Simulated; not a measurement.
# NaO2Cu, PBE: a self-consistent calculation at fixed positions

Program: an electronic-structure code (development build), plane waves with its own PAW datasets. The cell matches entry 1529687 of the Crystallography Open Database, at 1.020 times its volume per atom.

## Input

Lengths are in Å, energies in eV and positions fractional. Keys for the starting density, mixing and convergence are left out.

```yaml
crystal:
  lattice:
    - [0.0, 2.766044, 0.0]
    - [3.197149, -1.383022, 0.0]
    - [-0.054145, 1.383022, -5.279354]
  atoms:
    - { symbol: Na, position: [0.5, 0.5, 0.5] }
    - { symbol: O, position: [0.3334, 0.8895, 0.2227] }
    - { symbol: O, position: [0.6666, 0.1105, 0.7773] }
    - { symbol: Cu, position: [0.0, 0.0, 0.0] }
kpoints:
  mp_grid: { grid: [7, 6, 4], shift: [0.5, 0.0, 0.5] }
magnetization:
  spin_polarized: false
scf:
  occupations: { method: fermi_dirac }
  lower_state_search: "off"
hamiltonian:
  pseudopotentials: { kind: paw }
  xc: pbe
basis:
  ecutwfc: 420
```

## Result

- Free energy: -9245.4392 eV per cell, -2311.3598 eV per atom (its zero depends on the PAW datasets)
- Energy extrapolated to zero smearing: -9245.4347 eV per cell
- Valence electrons: 40
- k-points at the start of the run: 84
- Spin: not polarised

Electrons near each atom are the smooth valence density's integral over a sphere (radii in Å: Na 1.40, O 0.95, Cu 1.40). The spheres may overlap, only waves up to 11 Å⁻¹ are summed, and the values aren't ionic charges.

| Atom | Electrons |
|---|---|
| Na 1 | 8.43 |
| O 2 | 5.62 |
| O 3 | 5.62 |
| Cu 4 | 19.66 |

Long-wave Fourier components of the smooth valence density, as its integral over the cell times exp(-iG·r), in electrons:

| h k l | d, Å | Re | Im |
|---|---|---|---|
| 0 0 1 | 5.279 | 11.1 | 0.00 |
| 0 1 0 | 3.197 | 15.0 | 0.00 |
| 0 1 -1 | 2.747 | 16.0 | 0.00 |
| 0 1 1 | 2.722 | 26.3 | 0.00 |
| 0 0 2 | 2.640 | 12.1 | 0.00 |
| 1 0 0 | 2.471 | 3.11 | 0.00 |
| 1 -1 1 | 2.471 | 3.11 | 0.00 |
| 1 0 1 | 2.466 | 11.9 | 0.00 |
| 1 -1 0 | 2.466 | 11.9 | 0.00 |
| 1 0 -1 | 2.063 | 22.0 | 0.00 |
| 1 -1 2 | 2.063 | 22.0 | 0.00 |
| 1 0 2 | 2.055 | 7.29 | 0.00 |
| 1 -1 -1 | 2.055 | 7.29 | 0.00 |
| 0 1 -2 | 2.046 | 0.35 | 0.00 |

This state isn't known to be the ground state.
